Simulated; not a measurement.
# B2Cr, a composed functional: a self-consistent calculation at fixed positions

Program: an electronic-structure code (development build), plane waves with its own PAW datasets. The cell is a known structure type with other elements put in, at an estimated volume. It was generated, and needn't be a real material.

## Input

Lengths are in Å, energies in eV and positions fractional. Keys for the starting density, mixing and convergence are left out.

```yaml
crystal:
  lattice:
    - [2.884258, 0.0, 0.0]
    - [-1.442129, 2.497843, 0.0]
    - [0.0, 0.0, 3.101514]
  atoms:
    - { symbol: B, position: [0.3333, 0.6667, 0.5] }
    - { symbol: B, position: [0.6666, 0.3333, 0.5] }
    - { symbol: Cr, position: [0.0, 0.0, 0.0], spin: 3.0 }
kpoints:
  mp_grid: { grid: [4, 4, 4], shift: [0, 0, 0] }
magnetization:
  spin_polarized: true
scf:
  occupations: { method: fermi_dirac }
hamiltonian:
  pseudopotentials: { kind: paw }
  xc: { preset: r2scan0, exx: 0.064 }
basis:
  ecutwfc: 500
```

## Result

The hybrid ran on the mesh above. Its free energy and density were then corrected to a 7×7×6 mesh, by adding the change that an r2SCAN run showed between the two meshes.

- Free energy: -3696.1693 eV per cell, -1232.0564 eV per atom (its zero depends on the PAW datasets)
- Valence electrons: 20
- k-points at the start of the run: 21
- Spin: collinear
- Total spin moment of the cell: about 2.0 μB

Electrons near each atom are the smooth valence density's integral over a sphere (radii in Å: B 1.15, Cr 1.40). The spheres may overlap, only waves up to 11 Å⁻¹ are summed, and the values aren't ionic charges. The spin moments are the program's own, from other spheres that don't overlap.

| Atom | Electrons | Spin moment, μB |
|---|---|---|
| B 1 | 3.74 | -0.05 |
| B 2 | 3.74 | -0.05 |
| Cr 3 | 14.11 | 2.04 |

Long-wave Fourier components of the smooth valence density, as its integral over the cell times exp(-iG·r), in electrons:

| h k l | d, Å | Re | Im |
|---|---|---|---|
| 0 0 1 | 3.102 | 6.63 | 0.00 |
| 0 1 0 | 2.498 | 7.13 | 0.00 |
| 1 0 0 | 2.498 | 7.13 | 0.00 |
| 1 -1 0 | 2.498 | 7.13 | 0.00 |
| 0 1 1 | 1.945 | 6.89 | 0.00 |
| 0 1 -1 | 1.945 | 6.89 | 0.00 |
| 1 0 1 | 1.945 | 6.89 | 0.00 |
| 1 0 -1 | 1.945 | 6.89 | 0.00 |
| 1 -1 1 | 1.945 | 6.89 | 0.00 |
| 1 -1 -1 | 1.945 | 6.89 | 0.00 |
| 0 0 2 | 1.551 | 5.05 | 0.00 |
| 1 1 0 | 1.442 | 4.17 | 0.00 |
| 1 -2 0 | 1.442 | 4.17 | 0.00 |
| 2 -1 0 | 1.442 | 4.17 | 0.00 |

This state isn't known to be the ground state.
